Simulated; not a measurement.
# Fe2HgS4, PBE: a self-consistent calculation at fixed positions

Program: an electronic-structure code (development build), plane waves with its own PAW datasets. The cell is a known structure type with other elements put in, then strained and with its atoms displaced. It was generated, and needn't be a real material.

## Input

Lengths are in Å, energies in eV and positions fractional. Keys for the starting density, mixing and convergence are left out.

```yaml
crystal:
  lattice:
    - [-0.019236, 5.447786, 0.011276]
    - [5.568283, -0.019236, 0.067586]
    - [2.711346, 2.703735, -4.94131]
  atoms:
    - { symbol: Fe, position: [0.525835, 0.504469, 0.996934], spin: 4.0 }
    - { symbol: Hg, position: [0.951108, 0.941585, 0.027033] }
    - { symbol: Fe, position: [0.769206, 0.27394, 0.498969], spin: -4.0 }
    - { symbol: S, position: [0.379342, 0.387272, 0.740349] }
    - { symbol: S, position: [0.573481, 0.125076, 0.268329] }
    - { symbol: S, position: [0.877095, 0.826074, 0.780466] }
    - { symbol: S, position: [0.186793, 0.613878, 0.241155] }
kpoints:
  mp_grid: { grid: [4, 4, 4], shift: [0.0, 0.0, 0.0] }
magnetization:
  spin_polarized: true
  magnetic_field: 274.03
scf:
  occupations: { method: tetrahedron }
hamiltonian:
  pseudopotentials: { kind: paw }
  xc: pbe
basis:
  ecutwfc: 420
```

## Result

- Free energy: -26382.2029 eV per cell, -3768.8861 eV per atom (its zero depends on the PAW datasets)
- Valence electrons: 76
- k-points at the start of the run: 36
- Spin: collinear
- Total spin moment of the cell: about 0.1 μB

Electrons near each atom are the smooth valence density's integral over a sphere (radii in Å: Fe 1.40, Hg 1.40, S 1.32). The spheres may overlap, only waves up to 11 Å⁻¹ are summed, and the values aren't ionic charges. The spin moments are the program's own, from other spheres that don't overlap.

| Atom | Electrons | Spin moment, μB |
|---|---|---|
| Fe 1 | 16.02 | -2.80 |
| Hg 2 | 18.92 | -0.02 |
| Fe 3 | 15.20 | 3.21 |
| S 4 | 5.26 | 0.03 |
| S 5 | 5.35 | -0.03 |
| S 6 | 5.79 | -0.05 |
| S 7 | 5.44 | -0.03 |

Long-wave Fourier components of the smooth valence density, as its integral over the cell times exp(-iG·r), in electrons:

| h k l | d, Å | Re | Im |
|---|---|---|---|
| 0 0 1 | 4.980 | 16.6 | -2.65 |
| 0 1 0 | 4.912 | -2.08 | -6.47 |
| 0 1 1 | 4.809 | 3.09 | 17.1 |
| 1 0 0 | 4.788 | 1.32 | 18.6 |
| 1 0 1 | 4.771 | 0.28 | -6.93 |
| 1 -1 0 | 3.907 | 15.1 | -3.54 |
| 1 1 1 | 3.880 | 13.0 | 7.88 |
| 1 -1 1 | 3.096 | 36.9 | 6.60 |
| 1 1 0 | 3.091 | 31.8 | 13.3 |
| 1 -1 -1 | 3.053 | 34.7 | -10.2 |
| 1 1 2 | 3.031 | 33.6 | -11.1 |
| 0 1 -1 | 2.883 | 1.77 | 18.9 |
| 1 0 -1 | 2.840 | 0.26 | -4.30 |
| 1 0 2 | 2.829 | 2.10 | 13.3 |

This state isn't known to be the ground state.
